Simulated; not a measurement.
# Lu2Sr2Cu2S6, r2SCAN: a self-consistent calculation at fixed positions

Program: an electronic-structure code (development build), plane waves with its own PAW datasets. The cell is a slab in vacuum. It was generated, and needn't be a real material.

## Input

Lengths are in Å, energies in eV and positions fractional. Keys for the starting density, mixing and convergence are left out.

```yaml
crystal:
  lattice:
    - [3.871456, 0.0, 0.0]
    - [-0.404785, -10.445133, 0.0]
    - [0.0, 0.0, 22.30253958]
  atoms:
    - { symbol: Lu, position: [0.267947, 0.014036, 0.5254952] }
    - { symbol: Lu, position: [0.257436, 0.48705, 0.54074984] }
    - { symbol: Sr, position: [0.809493, 0.743006, 0.38112252] }
    - { symbol: Sr, position: [0.23246, 0.249076, 0.38689405] }
    - { symbol: Cu, position: [0.814111, 0.726987, 0.5564485] }
    - { symbol: Cu, position: [0.735967, 0.24632, 0.51680787] }
    - { symbol: S, position: [0.723693, 0.910736, 0.61887748] }
    - { symbol: S, position: [0.738044, 0.420127, 0.45717019] }
    - { symbol: S, position: [0.778787, 0.054105, 0.45454083] }
    - { symbol: S, position: [0.787421, 0.533196, 0.61587288] }
    - { symbol: S, position: [0.230135, 0.735876, 0.49477872] }
    - { symbol: S, position: [0.203852, 0.248973, 0.57230736] }
kpoints:
  mp_grid: { grid: [5, 2, 1], shift: [0.0, 0.0, 0.0] }
magnetization:
  spin_polarized: false
scf:
  occupations: { method: fermi_dirac }
  lower_state_search: "off"
hamiltonian:
  pseudopotentials: { kind: paw }
  xc: r2scan
efield:
  axis: 3
  dipole_correction: true
basis:
  ecutwfc: 500
```

## Result

- Free energy: -55308.6871 eV per cell, -4609.0573 eV per atom (its zero depends on the PAW datasets)
- Energy extrapolated to zero smearing: -55308.5485 eV per cell
- Valence electrons: 144
- k-points at the start of the run: 6
- Spin: not polarised

Electrons near each atom are the smooth valence density's integral over a sphere (radii in Å: Lu 1.40, Sr 1.40, Cu 1.40, S 1.32). The spheres may overlap, only waves up to 11 Å⁻¹ are summed, and the values aren't ionic charges.

| Atom | Electrons |
|---|---|
| Lu 1 | 22.83 |
| Lu 2 | 22.93 |
| Sr 3 | 7.92 |
| Sr 4 | 7.95 |
| Cu 5 | 18.65 |
| Cu 6 | 18.89 |
| S 7 | 5.07 |
| S 8 | 5.43 |
| S 9 | 5.50 |
| S 10 | 5.31 |
| S 11 | 5.47 |
| S 12 | 5.46 |

Long-wave Fourier components of the smooth valence density, as its integral over the cell times exp(-iG·r), in electrons:

| h k l | d, Å | Re | Im |
|---|---|---|---|
| 0 0 1 | 22.302 | -131 | 13.1 |
| 0 0 2 | 11.151 | 98.1 | -26.7 |
| 0 1 0 | 10.445 | -3.48 | -4.66 |
| 0 1 1 | 9.459 | -2.05 | 2.74 |
| 0 1 -1 | 9.459 | 7.35 | 9.59 |
| 0 1 2 | 7.623 | 7.53 | -3.43 |
| 0 1 -2 | 7.623 | -8.27 | -16.0 |
| 0 0 3 | 7.434 | -60.6 | 39.5 |
| 0 1 3 | 6.057 | -11.5 | 5.12 |
| 0 1 -3 | 6.057 | 5.87 | 21.1 |
| 0 0 4 | 5.576 | 31.5 | -49.4 |
| 0 2 0 | 5.223 | -2.43 | -4.25 |
| 0 2 1 | 5.085 | -0.21 | 15.6 |
| 0 2 -1 | 5.085 | 0.35 | -6.64 |

This state isn't known to be the ground state.
